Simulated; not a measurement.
# MnSr7S8, PBE: a self-consistent calculation at fixed positions

Program: an electronic-structure code (development build), plane waves with its own PAW datasets. The cell is a crystal's, with a point defect. It was generated, and needn't be a real material.

## Input

Lengths are in Å, energies in eV and positions fractional. Keys for the starting density, mixing and convergence are left out.

```yaml
crystal:
  lattice:
    - [0.0, 6.01415455, 6.01415455]
    - [6.01415455, 0.0, 6.01415455]
    - [6.01415455, 6.01415455, 0.0]
  atoms:
    - { symbol: Mn, position: [0.0, 0.0, 0.0], spin: 4.0 }
    - { symbol: Sr, position: [0.0, 0.0, 0.5] }
    - { symbol: Sr, position: [0.0, 0.5, 0.0] }
    - { symbol: Sr, position: [0.0, 0.5, 0.5] }
    - { symbol: Sr, position: [0.5, 0.0, 0.0] }
    - { symbol: Sr, position: [0.5, 0.0, 0.5] }
    - { symbol: Sr, position: [0.5, 0.5, 0.0] }
    - { symbol: Sr, position: [0.5, 0.5, 0.5] }
    - { symbol: S, position: [0.25, 0.25, 0.25] }
    - { symbol: S, position: [0.25, 0.25, 0.75] }
    - { symbol: S, position: [0.25, 0.75, 0.25] }
    - { symbol: S, position: [0.25, 0.75, 0.75] }
    - { symbol: S, position: [0.75, 0.25, 0.25] }
    - { symbol: S, position: [0.75, 0.25, 0.75] }
    - { symbol: S, position: [0.75, 0.75, 0.25] }
    - { symbol: S, position: [0.75, 0.75, 0.75] }
kpoints:
  mp_grid: { grid: [3, 3, 3], shift: [0.0, 0.0, 0.0] }
magnetization:
  spin_polarized: true
scf:
  occupations: { method: fermi_dirac, width: 0.0306 }
hamiltonian:
  pseudopotentials: { kind: paw }
  xc: pbe
basis:
  ecutwfc: 420
total_charge: 1
```

## Result

- Free energy: -35960.5676 eV per cell, -2247.5355 eV per atom (its zero depends on the PAW datasets)
- Energy extrapolated to zero smearing: -35960.5533 eV per cell
- Valence electrons: 132
- k-points at the start of the run: 4
- Spin: collinear
- Total spin moment of the cell: about 4.2 μB

Electrons near each atom are the smooth valence density's integral over a sphere (radii in Å: Mn 1.40, Sr 1.40, S 1.32). The spheres may overlap, only waves up to 11 Å⁻¹ are summed, and the values aren't ionic charges. The spin moments are the program's own, from other spheres that don't overlap.

| Atom | Electrons | Spin moment, μB |
|---|---|---|
| Mn 1 | 13.42 | 4.50 |
| Sr 2 | 8.02 | 0.00 |
| Sr 3 | 8.02 | 0.00 |
| Sr 4 | 8.02 | 0.00 |
| Sr 5 | 8.02 | 0.00 |
| Sr 6 | 8.02 | 0.00 |
| Sr 7 | 8.02 | 0.00 |
| Sr 8 | 8.02 | 0.00 |
| S 9 | 5.33 | -0.02 |
| S 10 | 5.28 | -0.06 |
| S 11 | 5.28 | -0.06 |
| S 12 | 5.28 | -0.06 |
| S 13 | 5.28 | -0.06 |
| S 14 | 5.28 | -0.06 |
| S 15 | 5.28 | -0.06 |
| S 16 | 5.33 | -0.02 |

Long-wave Fourier components of the smooth valence density, as its integral over the cell times exp(-iG·r), in electrons:

| h k l | d, Å | Re | Im |
|---|---|---|---|
| 0 0 1 | 6.944 | 5.39 | 0.00 |
| 0 1 0 | 6.944 | 5.39 | 0.00 |
| 1 0 0 | 6.944 | 5.39 | 0.00 |
| 1 1 1 | 6.944 | 5.39 | 0.00 |
| 0 1 1 | 6.014 | 5.31 | 0.00 |
| 1 0 1 | 6.014 | 5.31 | 0.00 |
| 1 1 0 | 6.014 | 5.31 | 0.00 |
| 1 2 1 | 4.253 | 5.59 | 0.00 |
| 2 1 1 | 4.253 | 5.59 | 0.00 |
| 0 1 -1 | 4.253 | 5.59 | 0.00 |
| 1 0 -1 | 4.253 | 5.59 | 0.00 |
| 1 1 2 | 4.253 | 5.59 | 0.00 |
| 1 -1 0 | 4.253 | 5.59 | 0.00 |
| 0 1 2 | 3.627 | 5.63 | 0.00 |

This state isn't known to be the ground state.
